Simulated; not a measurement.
# Ir3S2, a composed functional: a self-consistent calculation at fixed positions

Program: an electronic-structure code (development build), plane waves with its own PAW datasets. The cell is a known structure type with other elements put in, at an estimated volume. It was generated, and needn't be a real material.

## Input

Lengths are in Å, energies in eV and positions fractional. Keys for the starting density, mixing and convergence are left out.

```yaml
crystal:
  lattice:
    - [4.26594209, 0.0, 0.0]
    - [0.03908418, 4.26576506, 0.0]
    - [0.03908418, 0.03872912, 4.26558703]
  atoms:
    - { symbol: Ir, position: [0.5, 0.247, 0.753] }
    - { symbol: Ir, position: [0.753, 0.5, 0.247] }
    - { symbol: Ir, position: [0.247, 0.753, 0.5] }
    - { symbol: S, position: [0.255, 0.255, 0.255] }
    - { symbol: S, position: [0.745, 0.745, 0.745] }
kpoints:
  mp_grid: { grid: [4, 4, 4], shift: [0.5, 0.5, 0.5] }
magnetization:
  spin_polarized: false
scf:
  occupations: { method: cold, width: 0.0112 }
  lower_state_search: "off"
hamiltonian:
  pseudopotentials: { kind: paw }
  xc: { exchange: r2scan, correlation: pbe }
basis:
  ecutwfc: 500
```

## Result

- Free energy: -37650.7632 eV per cell, -7530.1526 eV per atom (its zero depends on the PAW datasets)
- Energy extrapolated to zero smearing: -37650.7632 eV per cell
- Valence electrons: 63
- k-points at the start of the run: 10
- Spin: not polarised

Electrons near each atom are the smooth valence density's integral over a sphere (radii in Å: Ir 1.40, S 1.32). The spheres may overlap, only waves up to 11 Å⁻¹ are summed, and the values aren't ionic charges.

| Atom | Electrons |
|---|---|
| Ir 1 | 16.40 |
| Ir 2 | 16.40 |
| Ir 3 | 16.40 |
| S 4 | 5.95 |
| S 5 | 5.95 |

Long-wave Fourier components of the smooth valence density, as its integral over the cell times exp(-iG·r), in electrons:

| h k l | d, Å | Re | Im |
|---|---|---|---|
| 1 0 0 | 4.266 | -12.6 | 0.00 |
| 0 0 1 | 4.266 | -12.6 | 0.00 |
| 0 1 0 | 4.266 | -12.6 | 0.00 |
| 1 1 0 | 3.030 | 4.62 | 0.00 |
| 0 1 1 | 3.030 | 4.62 | 0.00 |
| 1 0 1 | 3.030 | 4.62 | 0.00 |
| 0 1 -1 | 3.003 | -5.32 | -20.2 |
| 1 0 -1 | 3.003 | -5.32 | 20.2 |
| 1 -1 0 | 3.003 | -5.32 | -20.2 |
| 1 1 1 | 2.485 | -23.8 | 0.00 |
| 1 1 -1 | 2.455 | 7.76 | 0.00 |
| 1 -1 1 | 2.455 | 7.76 | 0.00 |
| 1 -1 -1 | 2.455 | 7.76 | 0.00 |
| 2 0 0 | 2.133 | -8.62 | 0.00 |

This state isn't known to be the ground state.
